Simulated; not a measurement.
# V2Zr2Si2, PBE: a self-consistent calculation at fixed positions

Program: an electronic-structure code (development build), plane waves with its own PAW datasets. The cell is strained, with displaced atoms. It was generated, and needn't be a real material.

## Input

Lengths are in Å, energies in eV and positions fractional. Keys for the starting density, mixing and convergence are left out.

```yaml
crystal:
  lattice:
    - [3.595616, -0.026086, -0.008882]
    - [-0.026086, 3.651124, 0.022542]
    - [-0.017336, 0.043998, 6.966177]
  atoms:
    - { symbol: V, position: [0.977494, 0.950403, 0.020055] }
    - { symbol: V, position: [0.534895, 0.463099, 0.995145] }
    - { symbol: Zr, position: [0.553506, 0.001346, 0.658239] }
    - { symbol: Zr, position: [0.016563, 0.511382, 0.372747] }
    - { symbol: Si, position: [0.531002, 0.044128, 0.253486] }
    - { symbol: Si, position: [0.023337, 0.509393, 0.728781] }
kpoints:
  mp_grid: { grid: [5, 5, 3], shift: [0.0, 0.5, 0.5] }
magnetization:
  spin_polarized: false
scf:
  occupations: { method: fermi_dirac }
  lower_state_search: "off"
hamiltonian:
  pseudopotentials: { kind: paw }
  xc: pbe
basis:
  ecutwfc: 420
```

## Result

- Free energy: -15467.1706 eV per cell, -2577.8618 eV per atom (its zero depends on the PAW datasets)
- Energy extrapolated to zero smearing: -15467.1156 eV per cell
- Valence electrons: 58
- k-points at the start of the run: 38
- Spin: not polarised

Electrons near each atom are the smooth valence density's integral over a sphere (radii in Å: V 1.40, Zr 1.40, Si 1.40). The spheres may overlap, only waves up to 11 Å⁻¹ are summed, and the values aren't ionic charges.

| Atom | Electrons |
|---|---|
| V 1 | 12.61 |
| V 2 | 12.61 |
| Zr 3 | 10.34 |
| Zr 4 | 10.30 |
| Si 5 | 3.97 |
| Si 6 | 3.99 |

Long-wave Fourier components of the smooth valence density, as its integral over the cell times exp(-iG·r), in electrons:

| h k l | d, Å | Re | Im |
|---|---|---|---|
| 0 0 1 | 6.966 | 10.2 | 0.11 |
| 0 1 0 | 3.651 | -0.26 | 0.80 |
| 1 0 0 | 3.595 | 0.52 | 5.19 |
| 0 0 2 | 3.483 | 12.0 | -1.57 |
| 0 1 1 | 3.250 | 1.18 | 6.44 |
| 0 1 -1 | 3.217 | 0.60 | -5.70 |
| 1 0 -1 | 3.201 | 0.45 | 10.9 |
| 1 0 1 | 3.189 | -2.94 | -5.86 |
| 1 -1 0 | 2.580 | 3.11 | -2.78 |
| 1 1 0 | 2.543 | 3.51 | 6.18 |
| 0 1 2 | 2.536 | -1.89 | -10.4 |
| 1 0 -2 | 2.508 | -0.48 | -4.28 |
| 0 1 -2 | 2.505 | -2.38 | 11.4 |
| 1 0 2 | 2.496 | 3.57 | 8.08 |

This state isn't known to be the ground state.
